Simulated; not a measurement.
# La2Br4, a composed functional: a self-consistent calculation at fixed positions

Program: an electronic-structure code (development build), plane waves with its own PAW datasets. The cell matches entry 1540321 of the Crystallography Open Database, at 0.998 times its volume per atom.

## Input

Lengths are in Å, energies in eV and positions fractional. Keys for the starting density, mixing and convergence are left out.

```yaml
crystal:
  lattice:
    - [2.048286, 3.547731, 0.0]
    - [-2.048286, 3.547731, 0.0]
    - [0.0, 0.0, 13.892446]
  atoms:
    - { symbol: La, position: [0.0, 0.0, 0.25] }
    - { symbol: La, position: [0.0, 0.0, 0.75] }
    - { symbol: Br, position: [0.3333, 0.3334, 0.3907] }
    - { symbol: Br, position: [0.6666, 0.6667, 0.8907] }
    - { symbol: Br, position: [0.3333, 0.3334, 0.1093] }
    - { symbol: Br, position: [0.6667, 0.6667, 0.6093] }
kpoints:
  mp_grid: { grid: [3, 3, 1], shift: [0, 0, 0] }
magnetization:
  spin_polarized: false
scf:
  occupations: { method: fermi_dirac }
hamiltonian:
  pseudopotentials: { kind: paw }
  xc:
    exchange: pbe
    correlation: pbe
    exx: { coeff: 0.261, omega: 0.329 }
basis:
  ecutwfc: 420
```

## Result

The hybrid ran on the mesh above. Its free energy and density were then corrected to a 5×5×2 mesh, by adding the change that a PBE run showed between the two meshes.

- Free energy: -23660.9867 eV per cell, -3943.4978 eV per atom (its zero depends on the PAW datasets)
- Valence electrons: 50
- k-points at the start of the run: 4
- Spin: not polarised

Electrons near each atom are the smooth valence density's integral over a sphere (radii in Å: La 1.40, Br 1.40). The spheres may overlap, only waves up to 11 Å⁻¹ are summed, and the values aren't ionic charges.

| Atom | Electrons |
|---|---|
| La 1 | 8.13 |
| La 2 | 8.13 |
| Br 3 | 6.12 |
| Br 4 | 6.12 |
| Br 5 | 6.12 |
| Br 6 | 6.12 |

Long-wave Fourier components of the smooth valence density, as its integral over the cell times exp(-iG·r), in electrons:

| h k l | d, Å | Re | Im |
|---|---|---|---|
| 0 0 2 | 6.946 | -12.7 | 0.00 |
| 0 1 0 | 3.548 | 2.60 | 0.00 |
| 1 0 0 | 3.548 | 2.61 | 0.00 |
| 1 1 0 | 3.548 | 2.61 | 0.00 |
| 0 0 4 | 3.473 | -3.42 | 0.00 |
| 0 1 1 | 3.437 | -7.86 | 0.00 |
| 0 1 -1 | 3.437 | 7.86 | 0.00 |
| 1 0 1 | 3.437 | -7.86 | 0.00 |
| 1 0 -1 | 3.437 | 7.86 | 0.00 |
| 1 1 1 | 3.437 | 7.86 | 0.00 |
| 1 1 -1 | 3.437 | -7.86 | 0.00 |
| 0 1 2 | 3.159 | -9.73 | 0.00 |
| 0 1 -2 | 3.159 | -9.73 | 0.00 |
| 1 0 2 | 3.159 | -9.73 | 0.00 |

This state isn't known to be the ground state.
